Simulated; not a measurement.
# Ag2Ga2Se4, r2SCAN: a self-consistent calculation at fixed positions

Program: an electronic-structure code (development build), plane waves with its own PAW datasets. The cell is a known structure type with other elements put in, at an estimated volume. It was generated, and needn't be a real material.

## Input

Lengths are in Å, energies in eV and positions fractional. Keys for the starting density, mixing and convergence are left out.

```yaml
crystal:
  lattice:
    - [0.0, 5.708796, 0.0]
    - [5.708796, 0.0, 0.0]
    - [2.854398, 2.854398, -5.601003]
  atoms:
    - { symbol: Ag, position: [0.0, 0.0, 0.0], spin: 0.125 }
    - { symbol: Ag, position: [0.75, 0.25, 0.5], spin: 0.125 }
    - { symbol: Ga, position: [0.5, 0.5, 0.0], spin: 0.125 }
    - { symbol: Ga, position: [0.25, 0.75, 0.5], spin: 0.125 }
    - { symbol: Se, position: [0.375, 0.37562, 0.75], spin: 0.125 }
    - { symbol: Se, position: [0.62438, 0.125, 0.25], spin: 0.125 }
    - { symbol: Se, position: [0.875, 0.87438, 0.75], spin: 0.125 }
    - { symbol: Se, position: [0.12562, 0.625, 0.25], spin: 0.125 }
kpoints:
  mp_grid: { grid: [4, 4, 3], shift: [0.0, 0.0, 0.0] }
magnetization:
  spin_polarized: true
scf:
  occupations: { method: fermi_dirac, width: 0.0704 }
hamiltonian:
  pseudopotentials: { kind: paw }
  xc: r2scan
basis:
  ecutwfc: 500
total_charge: -1.0
```

## Result

- Free energy: -44693.5005 eV per cell, -5586.6876 eV per atom (its zero depends on the PAW datasets)
- Energy extrapolated to zero smearing: -44693.4728 eV per cell
- Valence electrons: 129
- k-points at the start of the run: 17
- Spin: collinear, with every site's spin moment under 0.01 μB

Electrons near each atom are the smooth valence density's integral over a sphere (radii in Å: Ag 1.40, Ga 1.40, Se 1.40). The spheres may overlap, only waves up to 11 Å⁻¹ are summed, and the values aren't ionic charges.

| Atom | Electrons |
|---|---|
| Ag 1 | 18.38 |
| Ag 2 | 18.38 |
| Ga 3 | 12.15 |
| Ga 4 | 12.15 |
| Se 5 | 15.30 |
| Se 6 | 15.30 |
| Se 7 | 15.30 |
| Se 8 | 15.30 |

Long-wave Fourier components of the smooth valence density, as its integral over the cell times exp(-iG·r), in electrons:

| h k l | d, Å | Re | Im |
|---|---|---|---|
| 0 1 0 | 5.086 | 5.07 | -5.07 |
| 0 1 1 | 5.086 | 5.07 | 5.07 |
| 1 0 0 | 5.086 | 5.07 | 5.07 |
| 1 0 1 | 5.086 | 5.07 | -5.07 |
| 1 1 0 | 3.275 | 45.7 | 46.1 |
| 1 1 2 | 3.275 | 45.7 | -46.1 |
| 1 -1 1 | 3.275 | 45.7 | 46.1 |
| 1 -1 -1 | 3.275 | 45.7 | -46.1 |
| 0 1 2 | 3.125 | 3.89 | -3.89 |
| 0 1 -1 | 3.125 | 3.89 | 3.89 |
| 1 0 2 | 3.125 | 3.89 | 3.89 |
| 1 0 -1 | 3.125 | 3.89 | -3.89 |
| 0 2 1 | 2.854 | -0.19 | 0.00 |
| 2 0 1 | 2.854 | -0.19 | 0.00 |

This state isn't known to be the ground state.
